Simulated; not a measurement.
# GdB2Co3, a composed functional: a self-consistent calculation at fixed positions

Program: an electronic-structure code (development build), plane waves with its own PAW datasets. The cell is a known structure type with other elements put in, at an estimated volume. It was generated, and needn't be a real material.

## Input

Lengths are in Å, energies in eV and positions fractional. Keys for the starting density, mixing and convergence are left out.

```yaml
crystal:
  lattice:
    - [2.53764548, 4.39532735, 0.0]
    - [-2.53764548, 4.39532735, 0.0]
    - [0.0, 0.0, 3.0699865]
  atoms:
    - { symbol: Gd, position: [0.0, 0.0, 0.0] }
    - { symbol: B, position: [0.3333, 0.3334, 0.0] }
    - { symbol: B, position: [0.6666, 0.6667, 0.0] }
    - { symbol: Co, position: [0.5, 0.5, 0.5] }
    - { symbol: Co, position: [0.5, 0.0, 0.5] }
    - { symbol: Co, position: [0.0, 0.5, 0.5] }
kpoints:
  mp_grid: { grid: [4, 4, 6], shift: [0.0, 0.0, 0.0] }
magnetization:
  spin_polarized: false
scf:
  occupations: { method: fermi_dirac }
  lower_state_search: "off"
hamiltonian:
  pseudopotentials: { kind: paw }
  xc: { exchange: b88, correlation: vwn5 }
basis:
  ecutwfc: 420
```

## Result

- Free energy: -25241.7850 eV per cell, -4206.9642 eV per atom (its zero depends on the PAW datasets)
- Energy extrapolated to zero smearing: -25241.4790 eV per cell
- Valence electrons: 75
- k-points at the start of the run: 28
- Spin: not polarised

Electrons near each atom are the smooth valence density's integral over a sphere (radii in Å: Gd 1.40, B 1.15, Co 1.39). The spheres may overlap, only waves up to 11 Å⁻¹ are summed, and the values aren't ionic charges.

| Atom | Electrons |
|---|---|
| Gd 1 | 15.98 |
| B 2 | 2.89 |
| B 3 | 2.89 |
| Co 4 | 17.21 |
| Co 5 | 17.21 |
| Co 6 | 17.21 |

Long-wave Fourier components of the smooth valence density, as its integral over the cell times exp(-iG·r), in electrons:

| h k l | d, Å | Re | Im |
|---|---|---|---|
| 0 1 0 | 4.395 | -3.15 | 0.00 |
| 1 0 0 | 4.395 | -3.15 | 0.00 |
| 1 1 0 | 4.395 | -3.15 | 0.00 |
| 0 0 1 | 3.070 | -24.7 | 0.00 |
| 1 -1 0 | 2.538 | -0.56 | 0.00 |
| 1 2 0 | 2.538 | -0.57 | 0.00 |
| 2 1 0 | 2.538 | -0.57 | 0.00 |
| 0 1 1 | 2.517 | 19.3 | 0.00 |
| 0 1 -1 | 2.517 | 19.3 | 0.00 |
| 1 0 1 | 2.517 | 19.3 | 0.00 |
| 1 0 -1 | 2.517 | 19.3 | 0.00 |
| 1 1 1 | 2.517 | 19.3 | 0.00 |
| 1 1 -1 | 2.517 | 19.3 | 0.00 |
| 0 2 0 | 2.198 | 37.9 | 0.00 |

A later search on this cell and these settings reached a state 8.8 meV per atom lower, so the state above isn't the ground state.
